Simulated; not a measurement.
# Pd2LaAl3, r2SCAN with spin-orbit coupling: a self-consistent calculation at fixed positions

Program: an electronic-structure code (development build), plane waves with its own PAW datasets. The cell is strained, with displaced atoms. It was generated, and needn't be a real material.

## Input

Lengths are in Å, energies in eV and positions fractional. Keys for the starting density, mixing and convergence are left out.

```yaml
crystal:
  lattice:
    - [5.507627, 0.219673, 0.066568]
    - [-2.563571, 4.640776, 0.00068]
    - [0.051081, 0.030094, 4.437245]
  atoms:
    - { symbol: Pd, position: [0.360427, 0.67111, 0.004215] }
    - { symbol: Pd, position: [0.650535, 0.31698, 0.039338] }
    - { symbol: La, position: [0.955784, 0.958431, 0.000242] }
    - { symbol: Al, position: [0.533946, 0.062271, 0.5029] }
    - { symbol: Al, position: [0.48918, 0.504211, 0.507645] }
    - { symbol: Al, position: [0.052519, 0.526567, 0.490533] }
kpoints:
  mp_grid: { grid: [4, 4, 4], shift: [0.5, 0.5, 0.5] }
magnetization:
  noncollinear: true
  spin_orbit: true
scf:
  occupations: { method: gaussian, width: 0.1879 }
hamiltonian:
  pseudopotentials: { kind: paw_fr }
  xc: r2scan
basis:
  ecutwfc: 500
```

## Result

- Free energy: -21832.6140 eV per cell, -3638.7690 eV per atom (its zero depends on the PAW datasets)
- Energy extrapolated to zero smearing: -21832.5975 eV per cell
- Valence electrons: 56
- k-points at the start of the run: 32
- Spin: spinor wavefunctions, with every site's spin moment under 0.01 μB

Electrons near each atom are the smooth valence density's integral over a sphere (radii in Å: Pd 1.40, La 1.40, Al 1.40). The spheres may overlap, only waves up to 11 Å⁻¹ are summed, and the values aren't ionic charges.

| Atom | Electrons |
|---|---|
| Pd 1 | 17.43 |
| Pd 2 | 17.46 |
| La 3 | 8.19 |
| Al 4 | 2.28 |
| Al 5 | 2.32 |
| Al 6 | 2.11 |

Long-wave Fourier components of the smooth valence density, as the integral over the cell of the density times exp(-iG·r), in electrons:

| h k l | d, Å | Re | Im |
|---|---|---|---|
| 1 0 0 | 4.926 | -13.4 | 2.32 |
| 0 1 0 | 4.739 | -8.19 | 1.00 |
| 1 -1 0 | 4.597 | -7.61 | 1.18 |
| 0 0 1 | 4.436 | 31.1 | -4.00 |
| 1 0 1 | 3.341 | -7.68 | 3.62 |
| 0 1 1 | 3.259 | -8.23 | 2.67 |
| 1 0 -1 | 3.253 | -12.1 | -0.31 |
| 0 1 -1 | 3.219 | -3.27 | -0.19 |
| 1 -1 1 | 3.213 | -7.86 | 2.83 |
| 1 -1 -1 | 3.171 | -3.26 | -0.57 |
| 1 1 0 | 2.838 | 24.6 | 2.38 |
| 2 -1 0 | 2.747 | 24.0 | -1.19 |
| 1 -2 0 | 2.649 | 23.6 | -3.24 |
| 2 0 0 | 2.463 | -2.38 | 1.61 |

This state isn't known to be the ground state.
